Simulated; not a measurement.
# Sr2Ce2I2, r2SCAN: a self-consistent calculation at fixed positions

Program: an electronic-structure code (development build), plane waves with its own PAW datasets. The cell is a known structure type with other elements put in, at an estimated volume. It was generated, and needn't be a real material.

## Input

Lengths are in Å, energies in eV and positions fractional. Keys for the starting density, mixing and convergence are left out.

```yaml
crystal:
  lattice:
    - [4.829054, 0.0, 0.0]
    - [0.0, 4.829054, 0.0]
    - [0.0, 0.0, 9.335507]
  atoms:
    - { symbol: Sr, position: [0.0, 0.5, 0.2] }
    - { symbol: Sr, position: [0.5, 0.0, 0.8] }
    - { symbol: Ce, position: [0.0, 0.0, 0.0] }
    - { symbol: Ce, position: [0.5, 0.5, 0.0] }
    - { symbol: I, position: [0.0, 0.5, 0.7] }
    - { symbol: I, position: [0.5, 0.0, 0.3] }
kpoints:
  mp_grid: { grid: [4, 4, 2], shift: [0.0, 0.0, 0.5] }
magnetization:
  spin_polarized: false
scf:
  occupations: { method: fermi_dirac }
  lower_state_search: "off"
hamiltonian:
  pseudopotentials: { kind: paw }
  xc: r2scan
total_charge: -2
basis:
  ecutwfc: 500
```

## Result

- Free energy: -35324.3676 eV per cell, -5887.3946 eV per atom (its zero depends on the PAW datasets)
- Energy extrapolated to zero smearing: -35324.1728 eV per cell
- Valence electrons: 80
- k-points at the start of the run: 6
- Spin: not polarised

Electrons near each atom are the smooth valence density's integral over a sphere (radii in Å: Sr 1.40, Ce 1.40, I 1.40). The spheres may overlap, only waves up to 11 Å⁻¹ are summed, and the values aren't ionic charges.

| Atom | Electrons |
|---|---|
| Sr 1 | 8.43 |
| Sr 2 | 8.43 |
| Ce 3 | 9.81 |
| Ce 4 | 9.81 |
| I 5 | 15.17 |
| I 6 | 15.17 |

Long-wave Fourier components of the smooth valence density, as its integral over the cell times exp(-iG·r), in electrons:

| h k l | d, Å | Re | Im |
|---|---|---|---|
| 0 0 1 | 9.335 | 17.5 | 0.00 |
| 0 0 2 | 4.668 | -16.6 | 0.00 |
| 0 1 1 | 4.289 | 0.00 | -12.1 |
| 0 1 -1 | 4.289 | 0.00 | 12.1 |
| 1 0 1 | 4.289 | 0.00 | 12.1 |
| 1 0 -1 | 4.289 | 0.00 | -12.1 |
| 1 1 0 | 3.415 | -22.0 | 0.00 |
| 1 -1 0 | 3.415 | -22.0 | 0.00 |
| 0 1 2 | 3.356 | 0.00 | 19.4 |
| 0 1 -2 | 3.356 | 0.00 | -19.4 |
| 1 0 2 | 3.356 | 0.00 | -19.4 |
| 1 0 -2 | 3.356 | 0.00 | 19.4 |
| 1 1 1 | 3.207 | 13.6 | 0.00 |
| 1 1 -1 | 3.207 | 13.6 | 0.00 |

This state isn't known to be the ground state.
